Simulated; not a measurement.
# Bi4In3, PBE: a self-consistent calculation at fixed positions

Program: an electronic-structure code (development build), plane waves with its own PAW datasets. The cell is a crystal's, with a point defect. It was generated, and needn't be a real material.

## Input

Lengths are in Å, energies in eV and positions fractional. Keys for the starting density, mixing and convergence are left out.

```yaml
crystal:
  lattice:
    - [5.101309, -0.018145, 0.051056]
    - [-0.018145, 5.097042, 0.052599]
    - [0.099196, 0.102194, 9.832586]
  atoms:
    - { symbol: Bi, position: [0.974587, 0.469104, 0.204958] }
    - { symbol: Bi, position: [0.006671, 0.492347, 0.698253] }
    - { symbol: Bi, position: [0.532887, 0.027901, 0.321658] }
    - { symbol: Bi, position: [0.519032, 0.964072, 0.764354] }
    - { symbol: In, position: [0.045883, 0.956817, 0.989662] }
    - { symbol: In, position: [0.055044, 0.984714, 0.488511] }
    - { symbol: In, position: [0.470961, 0.531696, 0.447204] }
kpoints:
  mp_grid: { grid: [4, 4, 2], shift: [0.5, 0.0, 0.5] }
magnetization:
  spin_polarized: false
scf:
  occupations: { method: fermi_dirac }
  lower_state_search: "off"
hamiltonian:
  pseudopotentials: { kind: paw }
  xc: pbe
basis:
  ecutwfc: 420
```

## Result

- Free energy: -66378.1045 eV per cell, -9482.5864 eV per atom (its zero depends on the PAW datasets)
- Energy extrapolated to zero smearing: -66378.0203 eV per cell
- Valence electrons: 99
- k-points at the start of the run: 16
- Spin: not polarised

Electrons near each atom are the smooth valence density's integral over a sphere (radii in Å: Bi 1.40, In 1.40). The spheres may overlap, only waves up to 11 Å⁻¹ are summed, and the values aren't ionic charges.

| Atom | Electrons |
|---|---|
| Bi 1 | 12.73 |
| Bi 2 | 12.70 |
| Bi 3 | 12.88 |
| Bi 4 | 12.68 |
| In 5 | 11.25 |
| In 6 | 11.38 |
| In 7 | 11.43 |

Long-wave Fourier components of the smooth valence density, as its integral over the cell times exp(-iG·r), in electrons:

| h k l | d, Å | Re | Im |
|---|---|---|---|
| 0 0 1 | 9.829 | -16.9 | -2.90 |
| 1 0 0 | 5.100 | 9.73 | -3.24 |
| 0 1 0 | 5.096 | 9.94 | 3.61 |
| 0 0 2 | 4.915 | -8.71 | 7.06 |
| 1 0 1 | 4.565 | 14.8 | 3.92 |
| 0 1 1 | 4.563 | 0.41 | 4.43 |
| 1 0 -1 | 4.490 | 10.3 | 0.12 |
| 0 1 -1 | 4.486 | 10.7 | -3.43 |
| 1 -1 0 | 3.619 | -13.7 | -0.45 |
| 1 1 0 | 3.592 | -10.4 | -3.22 |
| 1 0 2 | 3.575 | 9.67 | -32.1 |
| 0 1 2 | 3.575 | 8.74 | 21.6 |
| 1 0 -2 | 3.504 | 8.38 | 12.4 |
| 0 1 -2 | 3.501 | 12.1 | -10.9 |

This state isn't known to be the ground state.
